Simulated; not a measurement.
# WOCl3, HSE06: a self-consistent calculation at fixed positions

Program: an electronic-structure code (development build), plane waves with its own PAW datasets. The cell is a crystal's, with a point defect. It was generated, and needn't be a real material.

## Input

Lengths are in Å, energies in eV and positions fractional. Keys for the starting density, mixing and convergence are left out.

```yaml
crystal:
  lattice:
    - [0.016647, 0.065979, 4.066288]
    - [4.297374, -4.244908, 1.980788]
    - [4.298306, 4.262487, -1.945451]
  atoms:
    - { symbol: W, position: [0.988006, 0.009981, 0.009062] }
    - { symbol: O, position: [0.532502, 0.011271, 0.98332] }
    - { symbol: Cl, position: [0.333798, 0.81145, 0.320636] }
    - { symbol: Cl, position: [0.131632, 0.658148, 0.801461] }
    - { symbol: Cl, position: [0.814086, 0.190153, 0.669251] }
kpoints:
  mp_grid: { grid: [3, 2, 2], shift: [0, 0, 0] }
magnetization:
  spin_polarized: false
scf:
  occupations: { method: fermi_dirac, width: 0.0224 }
hamiltonian:
  pseudopotentials: { kind: paw }
  xc: hse06
basis:
  ecutwfc: 420
```

## Result

The hybrid ran on the mesh above. Its free energy and density were then corrected to a 5×3×3 mesh, by adding the change that a PBE run showed between the two meshes.

- Free energy: -14194.2654 eV per cell, -2838.8531 eV per atom (its zero depends on the PAW datasets)
- Valence electrons: 41
- k-points at the start of the run: 8
- Spin: not polarised

Electrons near each atom are the smooth valence density's integral over a sphere (radii in Å: W 1.40, O 0.95, Cl 1.28). The spheres may overlap, only waves up to 11 Å⁻¹ are summed, and the values aren't ionic charges.

| Atom | Electrons |
|---|---|
| W 1 | 12.47 |
| O 2 | 5.70 |
| Cl 3 | 6.23 |
| Cl 4 | 6.13 |
| Cl 5 | 6.21 |

Long-wave Fourier components of the smooth valence density, as the integral over the cell of the density times exp(-iG·r), in electrons:

| h k l | d, Å | Re | Im |
|---|---|---|---|
| 0 0 1 | 6.081 | 13.4 | 5.58 |
| 0 1 0 | 6.057 | 18.1 | 4.00 |
| 0 1 1 | 4.298 | 16.5 | -1.91 |
| 0 1 -1 | 4.285 | 7.69 | 3.41 |
| 1 0 0 | 3.720 | 6.30 | -1.39 |
| 1 1 0 | 3.686 | 12.0 | 2.28 |
| 1 0 -1 | 3.663 | 8.76 | -5.11 |
| 1 1 -1 | 3.627 | 7.95 | 2.87 |
| 0 0 2 | 3.040 | 4.51 | 2.09 |
| 0 2 0 | 3.029 | 5.12 | -4.68 |
| 1 0 1 | 2.838 | 0.14 | 4.24 |
| 1 1 1 | 2.825 | -4.62 | 4.44 |
| 1 -1 0 | 2.823 | -6.06 | 3.45 |
| 1 -1 -1 | 2.800 | 4.88 | 2.94 |

This state isn't known to be the ground state.
